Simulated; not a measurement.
# BPrPd3, PBE: a self-consistent calculation at fixed positions

Program: an electronic-structure code (development build), plane waves with its own PAW datasets. The cell is strained, with displaced atoms. It was generated, and needn't be a real material.

## Input

Lengths are in Å, energies in eV and positions fractional. Keys for the starting density, mixing and convergence are left out.

```yaml
crystal:
  lattice:
    - [4.445129, -0.114363, -0.164704]
    - [-0.114363, 4.12887, 0.004256]
    - [-0.164704, 0.004256, 4.321752]
  atoms:
    - { symbol: B, position: [0.495647, 0.495148, 0.500875] }
    - { symbol: Pr, position: [0.011409, 0.003704, 0.998313] }
    - { symbol: Pd, position: [0.002978, 0.511628, 0.511894] }
    - { symbol: Pd, position: [0.50259, 0.998556, 0.501478] }
    - { symbol: Pd, position: [0.492329, 0.49157, 0.011594] }
kpoints:
  mp_grid: { grid: [4, 5, 4], shift: [0.0, 0.0, 0.5] }
magnetization:
  spin_polarized: false
scf:
  occupations: { method: fermi_dirac }
  lower_state_search: "off"
hamiltonian:
  pseudopotentials: { kind: paw }
  xc: pbe
basis:
  ecutwfc: 420
```

## Result

- Free energy: -28010.9242 eV per cell, -5602.1848 eV per atom (its zero depends on the PAW datasets)
- Energy extrapolated to zero smearing: -28010.6687 eV per cell
- Valence electrons: 70
- k-points at the start of the run: 40
- Spin: not polarised

Electrons near each atom are the smooth valence density's integral over a sphere (radii in Å: B 1.15, Pr 1.40, Pd 1.40). The spheres may overlap, only waves up to 11 Å⁻¹ are summed, and the values aren't ionic charges.

| Atom | Electrons |
|---|---|
| B 1 | 3.14 |
| Pr 2 | 10.48 |
| Pd 3 | 17.46 |
| Pd 4 | 17.59 |
| Pd 5 | 17.50 |

Long-wave Fourier components of the smooth valence density, as its integral over the cell times exp(-iG·r), in electrons:

| h k l | d, Å | Re | Im |
|---|---|---|---|
| 1 0 0 | 4.431 | -8.19 | -1.42 |
| 0 0 1 | 4.313 | -8.16 | 0.26 |
| 0 1 0 | 4.125 | -8.05 | 0.16 |
| 1 0 -1 | 3.213 | -4.58 | -2.73 |
| 1 -1 0 | 3.103 | -4.67 | -0.70 |
| 0 1 -1 | 2.982 | -4.63 | -1.80 |
| 1 0 1 | 2.981 | -4.72 | 0.77 |
| 0 1 1 | 2.979 | -4.85 | -1.51 |
| 1 1 0 | 2.942 | -4.79 | 1.86 |
| 1 -1 -1 | 2.583 | 33.7 | 1.59 |
| 1 1 -1 | 2.489 | 32.3 | 1.06 |
| 1 -1 1 | 2.459 | 32.0 | -1.43 |
| 1 1 1 | 2.375 | 30.5 | -1.80 |
| 2 0 0 | 2.215 | 29.3 | -0.19 |

This state isn't known to be the ground state.
